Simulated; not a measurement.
# Yb2Bi2Au2, PBE +U: a self-consistent calculation at fixed positions

Program: an electronic-structure code (development build), plane waves with its own PAW datasets. The cell matches entry 1510603 of the Crystallography Open Database, at 1.050 times its volume per atom.

## Input

Lengths are in Å, energies in eV and positions fractional. Keys for the starting density, mixing and convergence are left out.

```yaml
crystal:
  lattice:
    - [3.47868853, 6.95737705, 3.47868853]
    - [3.47868853, 0.0, 3.47868853]
    - [-3.47868853, 0.0, 3.47868853]
  atoms:
    - { symbol: Yb, position: [0.25, 0.25, 0.0] }
    - { symbol: Yb, position: [0.75, 0.25, 0.5] }
    - { symbol: Bi, position: [0.0, 0.5, 0.5] }
    - { symbol: Bi, position: [0.5, 0.5, 0.0] }
    - { symbol: Au, position: [0.0, 0.0, 0.0] }
    - { symbol: Au, position: [0.5, 0.0, 0.5] }
kpoints:
  mp_grid: { grid: [3, 5, 4], shift: [0.0, 0.0, 0.0] }
magnetization:
  spin_polarized: true
scf:
  occupations: { method: gaussian, width: 0.0129 }
hamiltonian:
  pseudopotentials: { kind: paw }
  xc: pbe
  hubbard: { projectors: atomic, sites: [{ species: Yb, l: f, u_eff: 2.22 }] }
basis:
  ecutwfc: 420
```

## Result

- Free energy: -78682.9765 eV per cell, -13113.8294 eV per atom (its zero depends on the PAW datasets)
- Energy extrapolated to zero smearing: -78682.9764 eV per cell
- Valence electrons: 116
- k-points at the start of the run: 24
- Spin: collinear, with every site's spin moment under 0.01 μB

Electrons near each atom are the smooth valence density's integral over a sphere (radii in Å: Yb 1.40, Bi 1.40, Au 1.40). The spheres may overlap, only waves up to 11 Å⁻¹ are summed, and the values aren't ionic charges.

| Atom | Electrons |
|---|---|
| Yb 1 | 22.18 |
| Yb 2 | 22.18 |
| Bi 3 | 12.92 |
| Bi 4 | 12.92 |
| Au 5 | 17.76 |
| Au 6 | 17.76 |

Long-wave Fourier components of the smooth valence density, as the integral over the cell of the density times exp(-iG·r), in electrons:

| h k l | d, Å | Re | Im |
|---|---|---|---|
| 0 1 0 | 4.017 | 8.31 | -37.8 |
| 1 0 1 | 4.017 | 8.29 | -37.8 |
| 1 0 -1 | 4.017 | 8.29 | -37.8 |
| 2 1 0 | 4.017 | 8.30 | 37.8 |
| 1 1 -1 | 3.479 | 8.91 | 0.00 |
| 1 1 1 | 3.479 | 8.91 | 0.00 |
| 2 0 0 | 3.479 | 8.87 | 0.00 |
| 0 0 2 | 2.460 | 60.1 | 0.00 |
| 2 2 0 | 2.460 | 60.1 | 0.00 |
| 1 -1 1 | 2.460 | 60.1 | 0.00 |
| 1 -1 -1 | 2.460 | 60.1 | 0.00 |
| 3 1 1 | 2.460 | 60.1 | 0.00 |
| 3 1 -1 | 2.460 | 60.1 | 0.00 |
| 0 1 -2 | 2.098 | 5.75 | -25.0 |

This state isn't known to be the ground state.
